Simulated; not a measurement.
# Lu6In2Co, r2SCAN: a self-consistent calculation at fixed positions

Program: an electronic-structure code (development build), plane waves with its own PAW datasets. The cell is a known structure type with other elements put in, then strained and with its atoms displaced. It was generated, and needn't be a real material.

## Input

Lengths are in Å, energies in eV and positions fractional. Keys for the starting density, mixing and convergence are left out.

```yaml
crystal:
  lattice:
    - [7.671003, 0.045587, 0.03459]
    - [-3.796022, 6.545321, -0.00897]
    - [0.017817, 0.004952, 3.910923]
  atoms:
    - { symbol: Lu, position: [0.611184, 0.014325, 0.499388] }
    - { symbol: Lu, position: [0.415993, 0.41587, 0.499758] }
    - { symbol: Lu, position: [0.000279, 0.618297, 0.534705] }
    - { symbol: In, position: [0.33146, 0.65518, 0.971649] }
    - { symbol: In, position: [0.672932, 0.32963, 0.94936] }
    - { symbol: Lu, position: [0.216737, 0.004854, 0.011473] }
    - { symbol: Lu, position: [0.754535, 0.758833, 0.007455] }
    - { symbol: Lu, position: [0.021602, 0.259654, 0.984661] }
    - { symbol: Co, position: [0.003116, 0.998441, 0.505014] }
kpoints:
  mp_grid: { grid: [3, 3, 5], shift: [0.0, 0.5, 0.0] }
magnetization:
  spin_polarized: false
scf:
  occupations: { method: gaussian, width: 0.0135 }
  lower_state_search: "off"
hamiltonian:
  pseudopotentials: { kind: paw }
  xc: r2scan
basis:
  ecutwfc: 500
```

## Result

- Free energy: -104818.2933 eV per cell, -11646.4770 eV per atom (its zero depends on the PAW datasets)
- Energy extrapolated to zero smearing: -104818.2927 eV per cell
- Valence electrons: 193
- k-points at the start of the run: 23
- Spin: not polarised

Electrons near each atom are the smooth valence density's integral over a sphere (radii in Å: Lu 1.40, In 1.40, Co 1.39). The spheres may overlap, only waves up to 11 Å⁻¹ are summed, and the values aren't ionic charges.

| Atom | Electrons |
|---|---|
| Lu 1 | 22.88 |
| Lu 2 | 22.95 |
| Lu 3 | 22.95 |
| In 4 | 11.88 |
| In 5 | 11.88 |
| Lu 6 | 23.16 |
| Lu 7 | 23.10 |
| Lu 8 | 23.09 |
| Co 9 | 16.99 |

Long-wave Fourier components of the smooth valence density, as its integral over the cell times exp(-iG·r), in electrons:

| h k l | d, Å | Re | Im |
|---|---|---|---|
| 1 0 0 | 6.658 | 18.6 | 0.37 |
| 1 -1 0 | 6.590 | 21.7 | -0.96 |
| 0 1 0 | 6.568 | 12.9 | 0.77 |
| 0 0 1 | 3.911 | 4.19 | 8.78 |
| 2 -1 0 | 3.835 | -7.03 | -13.8 |
| 1 1 0 | 3.822 | -5.68 | 7.80 |
| 1 -2 0 | 3.783 | -12.2 | -1.61 |
| 1 0 1 | 3.386 | 12.0 | -0.54 |
| 1 -1 1 | 3.373 | 12.9 | -1.95 |
| 0 1 1 | 3.364 | 7.97 | -8.12 |
| 1 0 -1 | 3.359 | 14.3 | -8.40 |
| 0 1 -1 | 3.357 | 6.05 | 4.11 |
| 1 -1 -1 | 3.353 | 11.7 | 9.31 |
| 2 0 0 | 3.329 | 17.3 | -13.7 |

This state isn't known to be the ground state.
